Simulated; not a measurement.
# ZnWO6Sr2, r2SCAN: a self-consistent calculation at fixed positions

Program: an electronic-structure code (development build), plane waves with its own PAW datasets. The cell is a slab in vacuum. It was generated, and needn't be a real material.

## Input

Lengths are in Å, energies in eV and positions fractional. Keys for the starting density, mixing and convergence are left out.

```yaml
crystal:
  lattice:
    - [5.823907, 0.0, 0.0]
    - [-0.08527, 5.36154, 0.0]
    - [0.0, 0.0, 16.270672]
  atoms:
    - { symbol: Zn, position: [0.097854, 0.932594, 0.193728] }
    - { symbol: W, position: [0.609265, 0.408305, 0.189282] }
    - { symbol: O, position: [0.328463, 0.700128, 0.189747] }
    - { symbol: O, position: [0.126296, 0.892642, 0.07071] }
    - { symbol: O, position: [0.876957, 0.124812, 0.183241] }
    - { symbol: O, position: [0.614176, 0.335551, 0.054931] }
    - { symbol: O, position: [0.876958, 0.69385, 0.192063] }
    - { symbol: O, position: [0.329093, 0.13572, 0.182249] }
    - { symbol: Sr, position: [0.105219, 0.362235, 0.076461] }
    - { symbol: Sr, position: [0.601932, 0.91295, 0.059488] }
kpoints:
  mp_grid: { grid: [3, 4, 1], shift: [0.5, 0.5, 0.0] }
magnetization:
  spin_polarized: false
scf:
  occupations: { method: fermi_dirac, width: 0.0188 }
  lower_state_search: "off"
hamiltonian:
  pseudopotentials: { kind: paw }
  xc: r2scan
basis:
  ecutwfc: 500
```

## Result

- Free energy: -24241.5696 eV per cell, -2424.1570 eV per atom (its zero depends on the PAW datasets)
- Energy extrapolated to zero smearing: -24241.5694 eV per cell
- Valence electrons: 82
- k-points at the start of the run: 6
- Spin: not polarised

Electrons near each atom are the smooth valence density's integral over a sphere (radii in Å: Zn 1.40, W 1.40, O 0.95, Sr 1.40). The spheres may overlap, only waves up to 11 Å⁻¹ are summed, and the values aren't ionic charges.

| Atom | Electrons |
|---|---|
| Zn 1 | 13.71 |
| W 2 | 11.83 |
| O 3 | 5.56 |
| O 4 | 5.57 |
| O 5 | 5.75 |
| O 6 | 5.58 |
| O 7 | 5.61 |
| O 8 | 5.70 |
| Sr 9 | 8.04 |
| Sr 10 | 8.05 |

Long-wave Fourier components of the smooth valence density, as its integral over the cell times exp(-iG·r), in electrons:

| h k l | d, Å | Re | Im |
|---|---|---|---|
| 0 0 1 | 16.271 | 46.9 | -58.4 |
| 0 0 2 | 8.135 | -14.4 | -54.1 |
| 1 0 0 | 5.823 | 2.47 | -1.67 |
| 1 0 1 | 5.483 | -2.00 | -4.03 |
| 1 0 -1 | 5.483 | 2.18 | 2.99 |
| 0 0 3 | 5.424 | -31.5 | -6.80 |
| 0 1 0 | 5.362 | 7.51 | -2.23 |
| 0 1 1 | 5.092 | 4.34 | -8.03 |
| 0 1 -1 | 5.092 | 4.85 | 2.19 |
| 1 0 2 | 4.735 | -6.33 | -0.81 |
| 1 0 -2 | 4.735 | -1.89 | 4.53 |
| 0 1 2 | 4.477 | -3.15 | -8.34 |
| 0 1 -2 | 4.477 | 1.40 | 1.80 |
| 0 0 4 | 4.068 | -0.16 | 16.9 |

This state isn't known to be the ground state.
